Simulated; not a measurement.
# P2Sc2O6, Hartree-Fock: a self-consistent calculation at fixed positions

Program: an electronic-structure code (development build), plane waves with its own PAW datasets. The cell is a known structure type with other elements put in, at an estimated volume. It was generated, and needn't be a real material.

## Input

Lengths are in Å, energies in eV and positions fractional. Keys for the starting density, mixing and convergence are left out.

```yaml
crystal:
  lattice:
    - [1.784423, 3.090723, 0.0]
    - [-3.568857, 0.0, 0.0]
    - [0.0, 0.0, 11.161924]
  atoms:
    - { symbol: P, position: [0.0, 0.0, 0.0] }
    - { symbol: P, position: [0.0, 0.0, 0.5] }
    - { symbol: Sc, position: [0.66667, 0.33334, 0.25] }
    - { symbol: Sc, position: [0.33333, 0.66667, 0.75] }
    - { symbol: O, position: [0.0, 0.0, 0.25] }
    - { symbol: O, position: [0.0, 0.0, 0.75] }
    - { symbol: O, position: [0.66667, 0.33334, 0.08707] }
    - { symbol: O, position: [0.33333, 0.66667, 0.58707] }
    - { symbol: O, position: [0.66667, 0.33334, 0.41293] }
    - { symbol: O, position: [0.33334, 0.66667, 0.91293] }
kpoints:
  mp_grid: { grid: [4, 4, 1], shift: [0, 0, 0] }
magnetization:
  spin_polarized: false
scf:
  occupations: { method: fermi_dirac }
hamiltonian:
  pseudopotentials: { kind: paw }
  xc: hf
basis:
  ecutwfc: 420
```

## Result

The hybrid ran on the mesh above. Its free energy and density were then corrected to a 6×6×2 mesh, by adding the change that a PBE run showed between the two meshes.

- Free energy: -9067.0717 eV per cell, -906.7072 eV per atom (its zero depends on the PAW datasets)
- Valence electrons: 68
- k-points at the start of the run: 4
- Spin: not polarised

Electrons near each atom are the smooth valence density's integral over a sphere (radii in Å: P 1.39, Sc 1.40, O 0.95). The spheres may overlap, only waves up to 11 Å⁻¹ are summed, and the values aren't ionic charges.

| Atom | Electrons |
|---|---|
| P 1 | 3.41 |
| P 2 | 3.41 |
| Sc 3 | 10.74 |
| Sc 4 | 10.74 |
| O 5 | 5.90 |
| O 6 | 5.90 |
| O 7 | 5.84 |
| O 8 | 5.84 |
| O 9 | 5.84 |
| O 10 | 5.84 |

Long-wave Fourier components of the smooth valence density, as its integral over the cell times exp(-iG·r), in electrons:

| h k l | d, Å | Re | Im |
|---|---|---|---|
| 0 0 2 | 5.581 | -12.2 | 0.00 |
| 0 1 0 | 3.091 | -3.27 | 0.00 |
| 1 -1 0 | 3.091 | -3.27 | 0.00 |
| 1 0 0 | 3.091 | -3.27 | 0.00 |
| 0 1 1 | 2.979 | -19.2 | 0.00 |
| 0 1 -1 | 2.979 | 19.2 | 0.00 |
| 1 -1 1 | 2.979 | -19.2 | 0.00 |
| 1 -1 -1 | 2.979 | 19.2 | 0.00 |
| 1 0 1 | 2.979 | 19.2 | 0.00 |
| 1 0 -1 | 2.979 | -19.2 | 0.00 |
| 0 0 4 | 2.791 | 12.6 | 0.00 |
| 0 1 2 | 2.704 | -4.97 | 0.00 |
| 0 1 -2 | 2.704 | -4.97 | 0.00 |
| 1 -1 2 | 2.704 | -4.97 | 0.00 |

This state isn't known to be the ground state.
